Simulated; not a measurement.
# Sc5Pd4Ge6, a composed functional: a self-consistent calculation at fixed positions

Program: an electronic-structure code (development build), plane waves with its own PAW datasets. The cell is a slab in vacuum. It was generated, and needn't be a real material.

## Input

Lengths are in Å, energies in eV and positions fractional. Keys for the starting density, mixing and convergence are left out.

```yaml
crystal:
  lattice:
    - [3.924148, 0.0, 0.0]
    - [-1.958726, 8.024686, 0.0]
    - [0.0, 0.0, 16.258727]
  atoms:
    - { symbol: Sc, position: [0.111475, 0.862221, 0.194196] }
    - { symbol: Sc, position: [0.963238, 0.505029, 0.328675] }
    - { symbol: Sc, position: [0.346505, 0.247951, 0.069061] }
    - { symbol: Sc, position: [0.504453, 0.648485, 0.046131] }
    - { symbol: Sc, position: [0.743425, 0.086037, 0.352928] }
    - { symbol: Pd, position: [0.10155, 0.818886, 0.400921] }
    - { symbol: Pd, position: [0.936201, 0.458802, 0.151667] }
    - { symbol: Pd, position: [0.185386, 0.912577, 0.003715] }
    - { symbol: Pd, position: [0.381691, 0.274761, 0.249236] }
    - { symbol: Ge, position: [0.729978, 0.960678, 0.081708] }
    - { symbol: Ge, position: [0.794712, 0.143114, 0.184745] }
    - { symbol: Ge, position: [0.586447, 0.763986, 0.321594] }
    - { symbol: Ge, position: [0.516102, 0.58208, 0.204827] }
    - { symbol: Ge, position: [0.374304, 0.30957, 0.392403] }
    - { symbol: Ge, position: [0.942587, 0.417344, 0.007535] }
kpoints:
  mp_grid: { grid: [5, 3, 1], shift: [0.5, 0.0, 0.0] }
magnetization:
  spin_polarized: false
scf:
  occupations: { method: gaussian, width: 0.0147 }
  lower_state_search: "off"
hamiltonian:
  pseudopotentials: { kind: paw }
  xc: { exchange: slater, correlation: pbe }
basis:
  ecutwfc: 420
```

## Result

- Free energy: -62592.5076 eV per cell, -4172.8338 eV per atom (its zero depends on the PAW datasets)
- Energy extrapolated to zero smearing: -62592.5065 eV per cell
- Valence electrons: 211
- k-points at the start of the run: 8
- Spin: not polarised

Electrons near each atom are the smooth valence density's integral over a sphere (radii in Å: Sc 1.40, Pd 1.40, Ge 1.40). The spheres may overlap, only waves up to 11 Å⁻¹ are summed, and the values aren't ionic charges.

| Atom | Electrons |
|---|---|
| Sc 1 | 9.51 |
| Sc 2 | 9.64 |
| Sc 3 | 9.71 |
| Sc 4 | 9.65 |
| Sc 5 | 9.57 |
| Pd 6 | 17.30 |
| Pd 7 | 17.71 |
| Pd 8 | 17.32 |
| Pd 9 | 17.63 |
| Ge 10 | 13.58 |
| Ge 11 | 13.45 |
| Ge 12 | 13.38 |
| Ge 13 | 13.50 |
| Ge 14 | 13.11 |
| Ge 15 | 13.16 |

Long-wave Fourier components of the smooth valence density, as its integral over the cell times exp(-iG·r), in electrons:

| h k l | d, Å | Re | Im |
|---|---|---|---|
| 0 0 1 | 16.259 | 44.2 | -133 |
| 0 0 2 | 8.129 | -6.72 | -8.56 |
| 0 1 0 | 8.025 | -3.93 | -2.45 |
| 0 1 1 | 7.196 | -8.84 | 4.40 |
| 0 1 -1 | 7.196 | 5.76 | -12.7 |
| 0 1 2 | 5.711 | 3.02 | 18.8 |
| 0 1 -2 | 5.711 | 26.0 | 6.11 |
| 0 0 3 | 5.420 | 31.8 | -28.5 |
| 0 1 3 | 4.491 | 17.0 | 1.34 |
| 0 1 -3 | 4.491 | 0.55 | 25.4 |
| 0 0 4 | 4.065 | -3.83 | 0.30 |
| 0 2 0 | 4.012 | -4.19 | 31.0 |
| 0 2 1 | 3.896 | 36.7 | 18.4 |
| 0 2 -1 | 3.896 | 25.0 | -2.61 |

This state isn't known to be the ground state.
